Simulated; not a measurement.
# SbNi2Li3Cl6, a composed functional +U: a self-consistent calculation at fixed positions

Program: an electronic-structure code (development build), plane waves with its own PAW datasets. The cell is a known structure type with other elements put in, then strained and with its atoms displaced. It was generated, and needn't be a real material.

## Input

Lengths are in Å, energies in eV and positions fractional. Keys for the starting density, mixing and convergence are left out.

```yaml
crystal:
  lattice:
    - [3.194862, 5.52665, 0.002176]
    - [3.195875, -5.527236, -0.000213]
    - [2.141539, -0.00149, -5.981044]
  atoms:
    - { symbol: Sb, position: [0.982099, 0.046058, 0.986281] }
    - { symbol: Ni, position: [0.355732, 0.720087, 0.955017] }
    - { symbol: Ni, position: [0.692816, 0.380459, 0.947673] }
    - { symbol: Li, position: [0.172265, 0.839764, 0.502667] }
    - { symbol: Li, position: [0.843975, 0.163299, 0.510964] }
    - { symbol: Li, position: [0.430857, 0.470982, 0.556487] }
    - { symbol: Cl, position: [0.786385, 0.78494, 0.751461] }
    - { symbol: Cl, position: [0.245523, 0.229282, 0.199637] }
    - { symbol: Cl, position: [0.369766, 0.048986, 0.789443] }
    - { symbol: Cl, position: [0.924043, 0.625534, 0.237853] }
    - { symbol: Cl, position: [0.621507, 0.96081, 0.217859] }
    - { symbol: Cl, position: [0.101249, 0.405376, 0.809194] }
kpoints:
  mp_grid: { grid: [4, 4, 3], shift: [0.5, 0.5, 0.0] }
magnetization:
  spin_polarized: false
scf:
  occupations: { method: fermi_dirac }
  lower_state_search: "off"
hamiltonian:
  pseudopotentials: { kind: paw }
  xc:
    exchange: { pbe: { weight: 1.0, kappa: 0.64, mu: 0.1649 } }
    correlation: pbe
  hubbard:
    projectors: all-electron-ortho-atomic
    sites: [{ species: Ni, l: d, u_eff: 6.2 }]
basis:
  ecutwfc: 420
```

## Result

- Free energy: -25072.8386 eV per cell, -2089.4032 eV per atom (its zero depends on the PAW datasets)
- Energy extrapolated to zero smearing: -25072.8372 eV per cell
- Valence electrons: 102
- k-points at the start of the run: 24
- Spin: not polarised

Electrons near each atom are the smooth valence density's integral over a sphere (radii in Å: Sb 1.40, Ni 1.38, Li 1.40, Cl 1.28). The spheres may overlap, only waves up to 11 Å⁻¹ are summed, and the values aren't ionic charges.

| Atom | Electrons |
|---|---|
| Sb 1 | 13.79 |
| Ni 2 | 17.73 |
| Ni 3 | 17.48 |
| Li 4 | 2.56 |
| Li 5 | 2.49 |
| Li 6 | 2.61 |
| Cl 7 | 6.34 |
| Cl 8 | 6.33 |
| Cl 9 | 6.38 |
| Cl 10 | 6.21 |
| Cl 11 | 6.35 |
| Cl 12 | 6.63 |

Eigenvalues of the Hubbard occupation matrices (for one spin):

- Ni 2 3d: 0.92 0.94 0.95 0.95 0.96
- Ni 3 3d: 0.93 0.95 0.95 0.96 0.96

Long-wave Fourier components of the smooth valence density, as its integral over the cell times exp(-iG·r), in electrons:

| h k l | d, Å | Re | Im |
|---|---|---|---|
| 0 0 1 | 5.982 | 44.5 | 12.0 |
| 1 -1 0 | 5.527 | -3.41 | 1.38 |
| 0 1 0 | 5.285 | 0.92 | 1.55 |
| 1 0 0 | 5.285 | -0.48 | 1.71 |
| 0 1 1 | 4.713 | -3.75 | -4.83 |
| 1 0 1 | 4.712 | -2.17 | -2.22 |
| 1 -1 -1 | 4.060 | -5.32 | 4.71 |
| 1 -1 1 | 4.059 | -5.96 | -0.32 |
| 1 0 -1 | 3.483 | -4.88 | 5.20 |
| 0 1 -1 | 3.482 | -2.28 | 3.87 |
| 1 1 1 | 3.147 | 29.7 | -5.26 |
| 1 -2 0 | 3.142 | 23.9 | 18.4 |
| 2 -1 0 | 3.142 | 31.4 | 3.43 |
| 0 1 2 | 3.013 | -4.88 | -6.88 |

This state isn't known to be the ground state.
